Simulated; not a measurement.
# Cs2Pb2F6, PBE: a self-consistent calculation at fixed positions

Program: an electronic-structure code (development build), plane waves with its own PAW datasets. The cell is strained, with displaced atoms. It was generated, and needn't be a real material. It carries a charge of -1 e.

## Input

Lengths are in Å, energies in eV and positions fractional. Keys for the starting density, mixing and convergence are left out.

```yaml
crystal:
  lattice:
    - [3.554588, 2.093708, 5.498013]
    - [-3.504259, 2.067054, 5.475743]
    - [0.002081, -4.0258, 5.437209]
  atoms:
    - { symbol: Cs, position: [0.273245, 0.213041, 0.233829], spin: 0.1 }
    - { symbol: Cs, position: [0.761524, 0.738816, 0.74005], spin: 0.1 }
    - { symbol: Pb, position: [0.002553, 0.003664, 0.003242], spin: 0.1 }
    - { symbol: Pb, position: [0.505658, 0.488137, 0.481802], spin: 0.1 }
    - { symbol: F, position: [0.82188, 0.68686, 0.275038], spin: 0.1 }
    - { symbol: F, position: [0.304334, 0.772257, 0.678007], spin: 0.1 }
    - { symbol: F, position: [0.678462, 0.254817, 0.790969], spin: 0.1 }
    - { symbol: F, position: [0.811738, 0.170465, 0.258355], spin: 0.1 }
    - { symbol: F, position: [0.175806, 0.255341, 0.802356], spin: 0.1 }
    - { symbol: F, position: [0.291053, 0.741474, 0.162788], spin: 0.1 }
kpoints:
  mp_grid: { grid: [3, 3, 3], shift: [0.5, 0.5, 0.0] }
magnetization:
  spin_polarized: true
scf:
  occupations: { method: fermi_dirac, width: 0.0415 }
hamiltonian:
  pseudopotentials: { kind: paw }
  xc: pbe
basis:
  ecutwfc: 420
total_charge: -1.0
```

## Result

- Free energy: -40004.3711 eV per cell, -4000.4371 eV per atom (its zero depends on the PAW datasets)
- Energy extrapolated to zero smearing: -40004.3563 eV per cell
- Valence electrons: 89
- k-points at the start of the run: 14
- Spin: collinear, with every site's spin moment under 0.01 μB

Electrons near each atom are the smooth valence density's integral over a sphere (radii in Å: Cs 1.40, Pb 1.40, F 0.96). The spheres may overlap, only waves up to 11 Å⁻¹ are summed, and the values aren't ionic charges.

| Atom | Electrons |
|---|---|
| Cs 1 | 6.71 |
| Cs 2 | 6.71 |
| Pb 3 | 12.12 |
| Pb 4 | 11.89 |
| F 5 | 6.66 |
| F 6 | 6.66 |
| F 7 | 6.67 |
| F 8 | 6.72 |
| F 9 | 6.71 |
| F 10 | 6.68 |

Long-wave Fourier components of the smooth valence density, as the integral over the cell of the density times exp(-iG·r), in electrons:

| h k l | d, Å | Re | Im |
|---|---|---|---|
| 1 0 0 | 5.769 | 1.11 | -0.24 |
| 0 1 0 | 5.716 | 1.74 | -0.64 |
| 0 0 1 | 5.692 | 3.29 | -1.65 |
| 1 1 1 | 5.470 | 3.17 | -2.12 |
| 1 1 0 | 4.937 | 22.0 | -3.76 |
| 1 0 1 | 4.884 | 21.4 | -7.18 |
| 0 1 1 | 4.879 | 22.1 | -4.68 |
| 1 0 -1 | 3.538 | 14.0 | 0.50 |
| 1 -1 0 | 3.529 | 13.5 | 0.32 |
| 0 1 -1 | 3.515 | 13.3 | -3.46 |
| 2 1 1 | 3.431 | 15.1 | -6.86 |
| 1 2 1 | 3.407 | 12.5 | 2.85 |
| 1 1 2 | 3.380 | 14.1 | -6.61 |
| 1 1 -1 | 3.010 | -1.09 | 0.76 |

This state isn't known to be the ground state.
